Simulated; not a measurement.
# HgLu, r2SCAN: a self-consistent calculation at fixed positions

Program: an electronic-structure code (development build), plane waves with its own PAW datasets. The cell matches entry 1523433 of the Crystallography Open Database, at 1.047 times its volume per atom.

## Input

Lengths are in Å, energies in eV and positions fractional. Keys for the starting density, mixing and convergence are left out.

```yaml
crystal:
  lattice:
    - [3.662968, 0.0, 0.0]
    - [0.0, 3.662968, 0.0]
    - [0.0, 0.0, 3.662968]
  atoms:
    - { symbol: Hg, position: [0.0, 0.0, 0.0] }
    - { symbol: Lu, position: [0.5, 0.5, 0.5] }
kpoints:
  mp_grid: { grid: [5, 5, 5], shift: [0.5, 0.5, 0.5] }
magnetization:
  spin_polarized: false
scf:
  occupations: { method: cold, width: 0.0165 }
  lower_state_search: "off"
hamiltonian:
  pseudopotentials: { kind: paw }
  xc: r2scan
basis:
  ecutwfc: 500
```

## Result

- Free energy: -28572.5836 eV per cell, -14286.2918 eV per atom (its zero depends on the PAW datasets)
- Energy extrapolated to zero smearing: -28572.5832 eV per cell
- Valence electrons: 45
- k-points at the start of the run: 10
- Spin: not polarised

Electrons near each atom are the smooth valence density's integral over a sphere (radii in Å: Hg 1.40, Lu 1.40). The spheres may overlap, only waves up to 11 Å⁻¹ are summed, and the values aren't ionic charges.

| Atom | Electrons |
|---|---|
| Hg 1 | 18.72 |
| Lu 2 | 22.74 |

Long-wave Fourier components of the smooth valence density, as its integral over the cell times exp(-iG·r), in electrons:

| h k l | d, Å | Re | Im |
|---|---|---|---|
| 0 0 1 | 3.663 | -4.47 | 0.00 |
| 0 1 0 | 3.663 | -4.47 | 0.00 |
| 1 0 0 | 3.663 | -4.47 | 0.00 |
| 0 1 1 | 2.590 | 26.4 | 0.00 |
| 0 1 -1 | 2.590 | 26.4 | 0.00 |
| 1 0 1 | 2.590 | 26.4 | 0.00 |
| 1 0 -1 | 2.590 | 26.4 | 0.00 |
| 1 1 0 | 2.590 | 26.4 | 0.00 |
| 1 -1 0 | 2.590 | 26.4 | 0.00 |
| 1 1 1 | 2.115 | -5.03 | 0.00 |
| 1 1 -1 | 2.115 | -5.03 | 0.00 |
| 1 -1 1 | 2.115 | -5.03 | 0.00 |
| 1 -1 -1 | 2.115 | -5.03 | 0.00 |
| 0 0 2 | 1.831 | 18.0 | 0.00 |

This state isn't known to be the ground state.
